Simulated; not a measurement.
# SnErPd2, a composed functional: a self-consistent calculation at fixed positions

Program: an electronic-structure code (development build), plane waves with its own PAW datasets. The cell matches entry 1524550 of the Crystallography Open Database, at 1.035 times its volume per atom.

## Input

Lengths are in Å, energies in eV and positions fractional. Keys for the starting density, mixing and convergence are left out.

```yaml
crystal:
  lattice:
    - [0.0, 3.380936, 3.380936]
    - [3.380936, 0.0, 3.380936]
    - [3.380936, 3.380936, 0.0]
  atoms:
    - { symbol: Sn, position: [0.5, 0.5, 0.5] }
    - { symbol: Er, position: [0.0, 0.0, 0.0] }
    - { symbol: Pd, position: [0.25, 0.25, 0.25] }
    - { symbol: Pd, position: [0.75, 0.75, 0.75] }
kpoints:
  mp_grid: { grid: [5, 5, 5], shift: [0.0, 0.0, 0.0] }
magnetization:
  spin_polarized: false
scf:
  occupations: { method: fermi_dirac }
  lower_state_search: "off"
hamiltonian:
  pseudopotentials: { kind: paw }
  xc: { exchange: { slater: 0.3, rpbe: 0.7 }, correlation: pbe }
basis:
  ecutwfc: 420
```

## Result

- Free energy: -31824.6337 eV per cell, -7956.1584 eV per atom (its zero depends on the PAW datasets)
- Energy extrapolated to zero smearing: -31824.3214 eV per cell
- Valence electrons: 72
- k-points at the start of the run: 10
- Spin: not polarised

Electrons near each atom are the smooth valence density's integral over a sphere (radii in Å: Sn 1.40, Er 1.40, Pd 1.40). The spheres may overlap, only waves up to 11 Å⁻¹ are summed, and the values aren't ionic charges.

| Atom | Electrons |
|---|---|
| Sn 1 | 12.27 |
| Er 2 | 20.10 |
| Pd 3 | 17.26 |
| Pd 4 | 17.26 |

Long-wave Fourier components of the smooth valence density, as its integral over the cell times exp(-iG·r), in electrons:

| h k l | d, Å | Re | Im |
|---|---|---|---|
| 0 0 1 | 3.904 | 6.92 | 0.00 |
| 0 1 0 | 3.904 | 6.92 | 0.00 |
| 1 0 0 | 3.904 | 6.92 | 0.00 |
| 1 1 1 | 3.904 | 6.92 | 0.00 |
| 0 1 1 | 3.381 | -0.86 | 0.00 |
| 1 0 1 | 3.381 | -0.86 | 0.00 |
| 1 1 0 | 3.381 | -0.86 | 0.00 |
| 1 2 1 | 2.391 | 37.4 | 0.00 |
| 2 1 1 | 2.391 | 37.4 | 0.00 |
| 0 1 -1 | 2.391 | 37.4 | 0.00 |
| 1 0 -1 | 2.391 | 37.4 | 0.00 |
| 1 1 2 | 2.391 | 37.4 | 0.00 |
| 1 -1 0 | 2.391 | 37.4 | 0.00 |
| 0 1 2 | 2.039 | 5.14 | 0.00 |

This state isn't known to be the ground state.
